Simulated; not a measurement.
# GdSb2, a composed functional: a self-consistent calculation at fixed positions

Program: an electronic-structure code (development build), plane waves with its own PAW datasets. The cell is a known structure type with other elements put in, at an estimated volume. It was generated, and needn't be a real material.

## Input

Lengths are in Å, energies in eV and positions fractional. Keys for the starting density, mixing and convergence are left out.

```yaml
crystal:
  lattice:
    - [-2.47846685, 2.47846685, 3.13328898]
    - [2.47846685, -2.47846685, 3.13328898]
    - [2.47846685, 2.47846685, -3.13328898]
  atoms:
    - { symbol: Gd, position: [0.0, 0.0, 0.0] }
    - { symbol: Sb, position: [0.75, 0.25, 0.5] }
    - { symbol: Sb, position: [0.25, 0.75, 0.5] }
kpoints:
  mp_grid: { grid: [5, 5, 5], shift: [0.0, 0.0, 0.0] }
magnetization:
  spin_polarized: false
scf:
  occupations: { method: gaussian, width: 0.1038 }
  lower_state_search: "off"
hamiltonian:
  pseudopotentials: { kind: paw }
  xc: { exchange: rpbe, correlation: none }
basis:
  ecutwfc: 420
```

## Result

- Free energy: -22071.5571 eV per cell, -7357.1857 eV per atom (its zero depends on the PAW datasets)
- Energy extrapolated to zero smearing: -22071.5282 eV per cell
- Valence electrons: 48
- k-points at the start of the run: 18
- Spin: not polarised

Electrons near each atom are the smooth valence density's integral over a sphere (radii in Å: Gd 1.40, Sb 1.40). The spheres may overlap, only waves up to 11 Å⁻¹ are summed, and the values aren't ionic charges.

| Atom | Electrons |
|---|---|
| Gd 1 | 16.17 |
| Sb 2 | 13.31 |
| Sb 3 | 13.31 |

Long-wave Fourier components of the smooth valence density, as the integral over the cell of the density times exp(-iG·r), in electrons:

| h k l | d, Å | Re | Im |
|---|---|---|---|
| 0 1 0 | 3.888 | 12.7 | 0.00 |
| 0 1 -1 | 3.888 | 12.7 | 0.00 |
| 1 0 0 | 3.888 | 12.7 | 0.00 |
| 1 0 -1 | 3.888 | 12.7 | 0.00 |
| 0 0 1 | 3.505 | -8.14 | 0.00 |
| 1 -1 0 | 3.505 | -8.14 | 0.00 |
| 1 1 -1 | 3.133 | -7.54 | 0.00 |
| 1 -1 1 | 2.478 | 23.5 | 0.00 |
| 1 -1 -1 | 2.478 | 23.5 | 0.00 |
| 0 2 -1 | 2.336 | 22.2 | 0.00 |
| 1 1 0 | 2.336 | 22.2 | 0.00 |
| 1 1 -2 | 2.336 | 22.2 | 0.00 |
| 2 0 -1 | 2.336 | 22.2 | 0.00 |
| 0 1 1 | 2.090 | 7.00 | 0.00 |

A later search on this cell and these settings reached a state 73 meV per atom lower, so the state above isn't the ground state. Spin polarisation was switched off, and a magnetic state may lie much lower.
